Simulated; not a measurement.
# FeBaO3, revPBE0: a self-consistent calculation at fixed positions

Program: an electronic-structure code (development build), plane waves with its own PAW datasets. The cell is a known structure type with other elements put in, at an estimated volume. It was generated, and needn't be a real material.

## Input

Lengths are in Å, energies in eV and positions fractional. Keys for the starting density, mixing and convergence are left out.

```yaml
crystal:
  lattice:
    - [4.063626, 0.0, 0.0]
    - [0.0, 4.063626, 0.0]
    - [0.0, 0.0, 4.063626]
  atoms:
    - { symbol: Fe, position: [0.0, 0.0, 0.0], spin: 4.0 }
    - { symbol: Ba, position: [0.5, 0.5, 0.5], spin: 0.0 }
    - { symbol: O, position: [0.5, 0.0, 0.0], spin: 0.0 }
    - { symbol: O, position: [0.0, 0.5, 0.0], spin: 0.0 }
    - { symbol: O, position: [0.0, 0.0, 0.5], spin: 0.0 }
kpoints:
  mp_grid: { grid: [3, 3, 3], shift: [0, 0, 0] }
magnetization:
  spin_polarized: true
scf:
  occupations: { method: fermi_dirac }
hamiltonian:
  pseudopotentials: { kind: paw }
  xc: revpbe0
basis:
  ecutwfc: 420
```

## Result

The hybrid ran on the mesh above. Its free energy and density were then corrected to a 5×5×5 mesh, by adding the change that a revPBE run showed between the two meshes.

- Free energy: -12146.9631 eV per cell, -2429.3926 eV per atom (its zero depends on the PAW datasets)
- Valence electrons: 44
- k-points at the start of the run: 4
- Spin: collinear
- Total spin moment of the cell: about 4.0 μB

Electrons near each atom are the smooth valence density's integral over a sphere (radii in Å: Fe 1.40, Ba 1.40, O 0.95). The spheres may overlap, only waves up to 11 Å⁻¹ are summed, and the values aren't ionic charges. The spin moments are the program's own, from other spheres that don't overlap.

| Atom | Electrons | Spin moment, μB |
|---|---|---|
| Fe 1 | 15.59 | 3.77 |
| Ba 2 | 7.40 | 0.01 |
| O 3 | 5.64 | -0.01 |
| O 4 | 5.64 | -0.01 |
| O 5 | 5.64 | -0.01 |

Long-wave Fourier components of the smooth valence density, as its integral over the cell times exp(-iG·r), in electrons:

| h k l | d, Å | Re | Im |
|---|---|---|---|
| 0 0 1 | 4.064 | 12.5 | 0.00 |
| 0 1 0 | 4.064 | 12.5 | 0.00 |
| 1 0 0 | 4.064 | 12.5 | 0.00 |
| 0 1 1 | 2.873 | 9.53 | 0.00 |
| 0 1 -1 | 2.873 | 9.53 | 0.00 |
| 1 0 1 | 2.873 | 9.53 | 0.00 |
| 1 0 -1 | 2.873 | 9.53 | 0.00 |
| 1 1 0 | 2.873 | 9.53 | 0.00 |
| 1 -1 0 | 2.873 | 9.53 | 0.00 |
| 1 1 1 | 2.346 | -3.43 | 0.00 |
| 1 1 -1 | 2.346 | -3.43 | 0.00 |
| 1 -1 1 | 2.346 | -3.43 | 0.00 |
| 1 -1 -1 | 2.346 | -3.43 | 0.00 |
| 0 0 2 | 2.032 | 18.6 | 0.00 |

This state isn't known to be the ground state. A hybrid can settle in a wrong state on a partly filled d or f shell, so these values are doubtful.
